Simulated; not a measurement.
# Cr3BLu, a composed functional: a self-consistent calculation at fixed positions

Program: an electronic-structure code (development build), plane waves with its own PAW datasets. The cell is a known structure type with other elements put in, at an estimated volume. It was generated, and needn't be a real material.

## Input

Lengths are in Å, energies in eV and positions fractional. Keys for the starting density, mixing and convergence are left out.

```yaml
crystal:
  lattice:
    - [4.10874, 0.0, 0.0]
    - [0.0, 4.10874, 0.0]
    - [0.0, 0.0, 4.10874]
  atoms:
    - { symbol: Cr, position: [0.0, 0.5, 0.5], spin: 3.0 }
    - { symbol: Cr, position: [0.5, 0.0, 0.5], spin: -3.0 }
    - { symbol: Cr, position: [0.5, 0.5, 0.0], spin: 3.0 }
    - { symbol: B, position: [0.5, 0.5, 0.5] }
    - { symbol: Lu, position: [0.0, 0.0, 0.0] }
kpoints:
  mp_grid: { grid: [3, 3, 3], shift: [0, 0, 0] }
magnetization:
  spin_polarized: true
scf:
  occupations: { method: fermi_dirac }
hamiltonian:
  pseudopotentials: { kind: paw }
  xc: { preset: r2scan0, exx: 0.325 }
basis:
  ecutwfc: 500
```

## Result

The hybrid ran on the mesh above. Its free energy and density were then corrected to a 5×5×5 mesh, by adding the change that an r2SCAN run showed between the two meshes.

- Free energy: -25034.3657 eV per cell, -5006.8731 eV per atom (its zero depends on the PAW datasets)
- Valence electrons: 70
- Spin: collinear
- Total spin moment of the cell: about 4.0 μB

Electrons near each atom are the smooth valence density's integral over a sphere (radii in Å: Cr 1.40, B 1.15, Lu 1.40). The spheres may overlap, only waves up to 11 Å⁻¹ are summed, and the values aren't ionic charges. The spin moments are the program's own, from other spheres that don't overlap.

| Atom | Electrons | Spin moment, μB |
|---|---|---|
| Cr 1 | 13.66 | 2.75 |
| Cr 2 | 13.68 | -2.95 |
| Cr 3 | 13.65 | 2.81 |
| B 4 | 3.38 | -0.21 |
| Lu 5 | 23.03 | 0.08 |

Long-wave Fourier components of the smooth valence density, as its integral over the cell times exp(-iG·r), in electrons:

| h k l | d, Å | Re | Im |
|---|---|---|---|
| 0 0 1 | 4.109 | 6.79 | 0.00 |
| 0 1 0 | 4.109 | 6.85 | 0.00 |
| 1 0 0 | 4.109 | 6.79 | 0.00 |
| 0 1 1 | 2.905 | 9.00 | 0.00 |
| 0 1 -1 | 2.905 | 9.00 | 0.00 |
| 1 0 1 | 2.905 | 9.02 | 0.00 |
| 1 0 -1 | 2.905 | 9.02 | 0.00 |
| 1 1 0 | 2.905 | 8.98 | 0.00 |
| 1 -1 0 | 2.905 | 8.98 | 0.00 |
| 1 1 1 | 2.372 | 37.1 | 0.00 |
| 1 1 -1 | 2.372 | 37.1 | 0.00 |
| 1 -1 1 | 2.372 | 37.1 | 0.00 |
| 1 -1 -1 | 2.372 | 37.1 | 0.00 |
| 0 0 2 | 2.054 | 34.0 | 0.00 |

This state isn't known to be the ground state.
